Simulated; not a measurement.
# Tm2O2I2, r2SCAN50: a self-consistent calculation at fixed positions

Program: an electronic-structure code (development build), plane waves with its own PAW datasets. The cell is a known structure type with other elements put in, at an estimated volume. It was generated, and needn't be a real material.

## Input

Lengths are in Å, energies in eV and positions fractional. Keys for the starting density, mixing and convergence are left out.

```yaml
crystal:
  lattice:
    - [4.043774, 0.0, 0.0]
    - [0.0, 4.043774, 0.0]
    - [0.0, 0.0, 9.173024]
  atoms:
    - { symbol: Tm, position: [0.0, 0.5, 0.13], spin: 2.0 }
    - { symbol: Tm, position: [0.5, 0.0, 0.87], spin: -2.0 }
    - { symbol: O, position: [0.0, 0.0, 0.0] }
    - { symbol: O, position: [0.5, 0.5, 0.0] }
    - { symbol: I, position: [0.0, 0.5, 0.67] }
    - { symbol: I, position: [0.5, 0.0, 0.33] }
kpoints:
  mp_grid: { grid: [5, 5, 2], shift: [0, 0, 0] }
magnetization:
  spin_polarized: true
scf:
  occupations: { method: fermi_dirac }
hamiltonian:
  pseudopotentials: { kind: paw }
  xc: r2scan50
basis:
  ecutwfc: 500
```

## Result

- Free energy: -42032.6747 eV per cell, -7005.4458 eV per atom (its zero depends on the PAW datasets)
- Energy extrapolated to zero smearing: -42032.6747 eV per cell
- Valence electrons: 92
- k-points at the start of the run: 12
- Spin: collinear
- Total spin moment of the cell: about 0.0 μB

Electrons near each atom are the smooth valence density's integral over a sphere (radii in Å: Tm 1.40, O 0.95, I 1.40). The spheres may overlap, only waves up to 11 Å⁻¹ are summed, and the values aren't ionic charges. The spin moments are the program's own, from other spheres that don't overlap.

| Atom | Electrons | Spin moment, μB |
|---|---|---|
| Tm 1 | 20.48 | 2.00 |
| Tm 2 | 20.48 | -2.00 |
| O 3 | 5.74 | 0.00 |
| O 4 | 5.74 | 0.00 |
| I 5 | 15.16 | 0.01 |
| I 6 | 15.16 | -0.01 |

Long-wave Fourier components of the smooth valence density, as its integral over the cell times exp(-iG·r), in electrons:

| h k l | d, Å | Re | Im |
|---|---|---|---|
| 0 0 1 | 9.173 | 26.1 | 0.00 |
| 0 0 2 | 4.587 | -5.47 | 0.00 |
| 0 1 1 | 3.700 | 0.00 | 4.13 |
| 0 1 -1 | 3.700 | 0.00 | -4.14 |
| 1 0 1 | 3.700 | 0.00 | -4.13 |
| 1 0 -1 | 3.700 | 0.00 | 4.14 |
| 0 0 3 | 3.058 | 5.64 | 0.00 |
| 0 1 2 | 3.033 | 0.00 | 48.4 |
| 0 1 -2 | 3.033 | 0.00 | -48.4 |
| 1 0 2 | 3.033 | 0.00 | -48.4 |
| 1 0 -2 | 3.033 | 0.00 | 48.4 |
| 1 1 0 | 2.859 | -40.5 | 0.00 |
| 1 -1 0 | 2.859 | -40.5 | 0.00 |
| 1 1 1 | 2.730 | -2.54 | 0.00 |

This state isn't known to be the ground state. A hybrid can settle in a wrong state on a partly filled d or f shell, so these values are doubtful.
